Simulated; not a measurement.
# Lu2Ni4, a composed functional: a self-consistent calculation at fixed positions

Program: an electronic-structure code (development build), plane waves with its own PAW datasets. The cell matches entry 1522270 of the Crystallography Open Database, at 0.974 times its volume per atom.

## Input

Lengths are in Å, energies in eV and positions fractional. Keys for the starting density, mixing and convergence are left out.

```yaml
crystal:
  lattice:
    - [0.0, 3.51102, 3.51102]
    - [3.51102, 0.0, 3.51102]
    - [3.51102, 3.51102, 0.0]
  atoms:
    - { symbol: Lu, position: [0.0, 0.0, 0.0] }
    - { symbol: Lu, position: [0.25, 0.25, 0.25] }
    - { symbol: Ni, position: [0.625, 0.625, 0.625] }
    - { symbol: Ni, position: [0.125, 0.625, 0.625] }
    - { symbol: Ni, position: [0.625, 0.625, 0.125] }
    - { symbol: Ni, position: [0.625, 0.125, 0.625] }
kpoints:
  mp_grid: { grid: [3, 3, 3], shift: [0, 0, 0] }
magnetization:
  spin_polarized: false
scf:
  occupations: { method: fermi_dirac, width: 0.1024 }
hamiltonian:
  pseudopotentials: { kind: paw }
  xc:
    exchange: pbe
    correlation: pbe
    exx: { coeff: 0.248, omega: 0.156 }
basis:
  ecutwfc: 420
```

## Result

The hybrid ran on the mesh above. Its free energy and density were then corrected to a 5×5×5 mesh, by adding the change that a PBE run showed between the two meshes.

- Free energy: -52817.4505 eV per cell, -8802.9084 eV per atom (its zero depends on the PAW datasets)
- Valence electrons: 122
- k-points at the start of the run: 4
- Spin: not polarised

Electrons near each atom are the smooth valence density's integral over a sphere (radii in Å: Lu 1.40, Ni 1.38). The spheres may overlap, only waves up to 11 Å⁻¹ are summed, and the values aren't ionic charges.

| Atom | Electrons |
|---|---|
| Lu 1 | 22.89 |
| Lu 2 | 22.89 |
| Ni 3 | 17.96 |
| Ni 4 | 17.96 |
| Ni 5 | 17.96 |
| Ni 6 | 17.96 |

Long-wave Fourier components of the smooth valence density, as its integral over the cell times exp(-iG·r), in electrons:

| h k l | d, Å | Re | Im |
|---|---|---|---|
| 0 1 0 | 4.054 | -1.91 | 1.91 |
| 1 0 0 | 4.054 | -1.91 | 1.91 |
| 1 1 1 | 4.054 | -1.91 | -1.91 |
| 0 0 1 | 4.054 | -1.91 | 1.91 |
| 0 1 -1 | 2.483 | 30.3 | 0.00 |
| 1 0 -1 | 2.483 | 30.3 | 0.00 |
| 1 1 2 | 2.483 | 30.3 | 0.00 |
| 1 2 1 | 2.483 | 30.3 | 0.00 |
| 1 -1 0 | 2.483 | 30.3 | 0.00 |
| 2 1 1 | 2.483 | 30.3 | 0.00 |
| 0 2 1 | 2.117 | 28.9 | 28.9 |
| 1 2 2 | 2.117 | 28.9 | -28.9 |
| 1 -1 1 | 2.117 | 28.9 | -28.9 |
| 1 -1 -1 | 2.117 | 28.9 | 28.9 |

This state isn't known to be the ground state.
